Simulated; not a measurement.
# N2Ge2Ca6, r2SCAN: a self-consistent calculation at fixed positions

Program: an electronic-structure code (development build), plane waves with its own PAW datasets. The cell is a slab in vacuum. It was generated, and needn't be a real material.

## Input

Lengths are in Å, energies in eV and positions fractional. Keys for the starting density, mixing and convergence are left out.

```yaml
crystal:
  lattice:
    - [6.56969, 0.0, 0.0]
    - [-0.018513, -4.631732, 0.0]
    - [0.0, 0.0, 22.05921371]
  atoms:
    - { symbol: "N", position: [0.373759, 0.479074, 0.38532652] }
    - { symbol: "N", position: [0.865764, 0.509493, 0.5473473] }
    - { symbol: Ge, position: [0.889289, 0.980359, 0.39156371] }
    - { symbol: Ge, position: [0.368493, 0.004285, 0.54604176] }
    - { symbol: Ca, position: [0.618846, 0.514845, 0.4711775] }
    - { symbol: Ca, position: [0.146439, 0.503557, 0.61017257] }
    - { symbol: Ca, position: [0.107744, 0.540253, 0.46165851] }
    - { symbol: Ca, position: [0.630052, 0.459526, 0.61467348] }
    - { symbol: Ca, position: [0.362684, 0.008112, 0.3946175] }
    - { symbol: Ca, position: [0.872643, 0.992234, 0.53152398] }
kpoints:
  mp_grid: { grid: [3, 4, 1], shift: [0.0, 0.0, 0.0] }
magnetization:
  spin_polarized: false
scf:
  occupations: { method: fermi_dirac }
  lower_state_search: "off"
hamiltonian:
  pseudopotentials: { kind: paw }
  xc: r2scan
efield:
  axis: 3
  dipole_correction: true
basis:
  ecutwfc: 500
```

## Result

- Free energy: -20307.4978 eV per cell, -2030.7498 eV per atom (its zero depends on the PAW datasets)
- Energy extrapolated to zero smearing: -20307.3405 eV per cell
- Valence electrons: 98
- k-points at the start of the run: 7
- Spin: not polarised

Electrons near each atom are the smooth valence density's integral over a sphere (radii in Å: N 1.02, Ge 1.40, Ca 1.40). The spheres may overlap, only waves up to 11 Å⁻¹ are summed, and the values aren't ionic charges.

| Atom | Electrons |
|---|---|
| N 1 | 4.61 |
| N 2 | 4.92 |
| Ge 3 | 12.68 |
| Ge 4 | 12.91 |
| Ca 5 | 8.58 |
| Ca 6 | 8.52 |
| Ca 7 | 8.58 |
| Ca 8 | 8.60 |
| Ca 9 | 8.58 |
| Ca 10 | 8.67 |

Long-wave Fourier components of the smooth valence density, as its integral over the cell times exp(-iG·r), in electrons:

| h k l | d, Å | Re | Im |
|---|---|---|---|
| 0 0 1 | 22.059 | -84.3 | -2.17 |
| 0 0 2 | 11.030 | 50.1 | 2.65 |
| 0 0 3 | 7.353 | -11.8 | -0.21 |
| 1 0 0 | 6.570 | 1.05 | -1.57 |
| 1 0 1 | 6.296 | -1.66 | -0.97 |
| 1 0 -1 | 6.296 | -0.52 | 3.00 |
| 1 0 2 | 5.644 | 1.70 | 3.66 |
| 1 0 -2 | 5.644 | 0.56 | -2.76 |
| 0 0 4 | 5.515 | -15.0 | -4.86 |
| 1 0 3 | 4.899 | -0.89 | -5.57 |
| 1 0 -3 | 4.899 | -1.06 | 0.95 |
| 0 1 0 | 4.632 | 0.34 | 1.67 |
| 0 1 1 | 4.533 | 1.23 | -13.2 |
| 0 1 -1 | 4.533 | -2.50 | 9.40 |

This state isn't known to be the ground state.
